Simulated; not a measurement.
# MgTl, PBE: a self-consistent calculation at fixed positions

Program: an electronic-structure code (development build), plane waves with its own PAW datasets. The cell matches entry 1523145 of the Crystallography Open Database, at 0.984 times its volume per atom.

## Input

Lengths are in Å, energies in eV and positions fractional. Keys for the starting density, mixing and convergence are left out.

```yaml
crystal:
  lattice:
    - [3.614849, 0.0, 0.0]
    - [0.0, 3.614849, 0.0]
    - [0.0, 0.0, 3.614849]
  atoms:
    - { symbol: Mg, position: [0.0, 0.0, 0.0] }
    - { symbol: Tl, position: [0.5, 0.5, 0.5] }
kpoints:
  mp_grid: { grid: [5, 5, 5], shift: [0.5, 0.5, 0.5] }
magnetization:
  spin_polarized: false
scf:
  occupations: { method: fermi_dirac }
  lower_state_search: "off"
hamiltonian:
  pseudopotentials: { kind: paw }
  xc: pbe
basis:
  ecutwfc: 420
```

## Result

- Free energy: -13368.0513 eV per cell, -6684.0256 eV per atom (its zero depends on the PAW datasets)
- Energy extrapolated to zero smearing: -13368.0300 eV per cell
- Valence electrons: 23
- k-points at the start of the run: 10
- Spin: not polarised

Electrons near each atom are the smooth valence density's integral over a sphere (radii in Å: Mg 1.40, Tl 1.40). The spheres may overlap, only waves up to 11 Å⁻¹ are summed, and the values aren't ionic charges.

| Atom | Electrons |
|---|---|
| Mg 1 | 8.81 |
| Tl 2 | 11.39 |

Long-wave Fourier components of the smooth valence density, as its integral over the cell times exp(-iG·r), in electrons:

| h k l | d, Å | Re | Im |
|---|---|---|---|
| 0 0 1 | 3.615 | -0.64 | 0.00 |
| 0 1 0 | 3.615 | -0.64 | 0.00 |
| 1 0 0 | 3.615 | -0.64 | 0.00 |
| 0 1 1 | 2.556 | 12.2 | 0.00 |
| 0 1 -1 | 2.556 | 12.2 | 0.00 |
| 1 0 1 | 2.556 | 12.2 | 0.00 |
| 1 0 -1 | 2.556 | 12.2 | 0.00 |
| 1 1 0 | 2.556 | 12.2 | 0.00 |
| 1 -1 0 | 2.556 | 12.2 | 0.00 |
| 1 1 1 | 2.087 | 1.82 | 0.00 |
| 1 1 -1 | 2.087 | 1.82 | 0.00 |
| 1 -1 1 | 2.087 | 1.82 | 0.00 |
| 1 -1 -1 | 2.087 | 1.82 | 0.00 |
| 0 0 2 | 1.807 | 8.46 | 0.00 |

This state isn't known to be the ground state.
